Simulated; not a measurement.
# Ir2C4Ba2Ga2H2Sn2, PBE: a self-consistent calculation at fixed positions

Program: an electronic-structure code (development build), plane waves with its own PAW datasets. The cell is a stack of two films. It was generated, and needn't be a real material.

## Input

Lengths are in Å, energies in eV and positions fractional. Keys for the starting density, mixing and convergence are left out.

```yaml
crystal:
  lattice:
    - [5.27522, 0.058422, 0.004316]
    - [-0.049064, -4.38151, -0.032131]
    - [0.009247, 0.081973, 11.268527]
  atoms:
    - { symbol: Ir, position: [0.148515, 0.112591, 0.031688] }
    - { symbol: Ir, position: [0.668468, 0.639861, 0.037144] }
    - { symbol: C, position: [0.387647, 0.430536, 0.095633] }
    - { symbol: C, position: [0.128198, 0.964689, 0.191091] }
    - { symbol: C, position: [0.609372, 0.828629, 0.177706] }
    - { symbol: C, position: [0.867429, 0.319215, 0.096254] }
    - { symbol: Ba, position: [0.390525, 0.50387, 0.434132] }
    - { symbol: Ba, position: [0.395138, 0.016505, 0.784329] }
    - { symbol: Ga, position: [0.87623, 0.00777, 0.315732] }
    - { symbol: Ga, position: [0.920974, 0.511098, 0.664479] }
    - { symbol: H, position: [0.232778, 0.989957, 0.32477] }
    - { symbol: H, position: [0.244752, 0.503292, 0.672882] }
    - { symbol: Sn, position: [0.822289, 0.056355, 0.557532] }
    - { symbol: Sn, position: [0.795388, 0.535385, 0.895243] }
kpoints:
  mp_grid: { grid: [4, 4, 2], shift: [0.5, 0.5, 0.0] }
magnetization:
  spin_polarized: false
scf:
  occupations: { method: fermi_dirac }
  lower_state_search: "off"
hamiltonian:
  pseudopotentials: { kind: paw }
  xc: pbe
basis:
  ecutwfc: 420
```

## Result

- Free energy: -56393.9579 eV per cell, -4028.1399 eV per atom (its zero depends on the PAW datasets)
- Energy extrapolated to zero smearing: -56393.8712 eV per cell
- Valence electrons: 126
- k-points at the start of the run: 16
- Spin: not polarised

Electrons near each atom are the smooth valence density's integral over a sphere (radii in Å: Ir 1.40, C 1.06, Ba 1.40, Ga 1.40, H 0.66, Sn 1.40). The spheres may overlap, only waves up to 11 Å⁻¹ are summed, and the values aren't ionic charges.

| Atom | Electrons |
|---|---|
| Ir 1 | 16.46 |
| Ir 2 | 18.33 |
| C 3 | 3.75 |
| C 4 | 3.62 |
| C 5 | 3.64 |
| C 6 | 3.83 |
| Ba 7 | 7.38 |
| Ba 8 | 7.45 |
| Ga 9 | 12.25 |
| Ga 10 | 12.30 |
| H 11 | 0.63 |
| H 12 | 0.67 |
| Sn 13 | 12.45 |
| Sn 14 | 14.38 |

Long-wave Fourier components of the smooth valence density, as its integral over the cell times exp(-iG·r), in electrons:

| h k l | d, Å | Re | Im |
|---|---|---|---|
| 0 0 1 | 11.268 | 20.5 | -1.01 |
| 0 0 2 | 5.634 | 19.7 | -13.5 |
| 1 0 0 | 5.274 | 16.8 | 25.4 |
| 1 0 1 | 4.779 | -10.8 | -0.01 |
| 1 0 -1 | 4.774 | -1.14 | -4.10 |
| 0 1 0 | 4.380 | 1.61 | -0.60 |
| 0 1 -1 | 4.103 | -10.5 | 21.3 |
| 0 1 1 | 4.063 | -8.93 | -12.9 |
| 1 0 2 | 3.853 | -2.71 | -2.32 |
| 1 0 -2 | 3.848 | -3.88 | 11.0 |
| 0 0 3 | 3.756 | 20.8 | -4.89 |
| 0 1 -2 | 3.483 | -4.00 | -5.31 |
| 0 1 2 | 3.434 | -9.90 | -1.71 |
| 1 -1 0 | 3.407 | 22.3 | -0.86 |

This state isn't known to be the ground state.
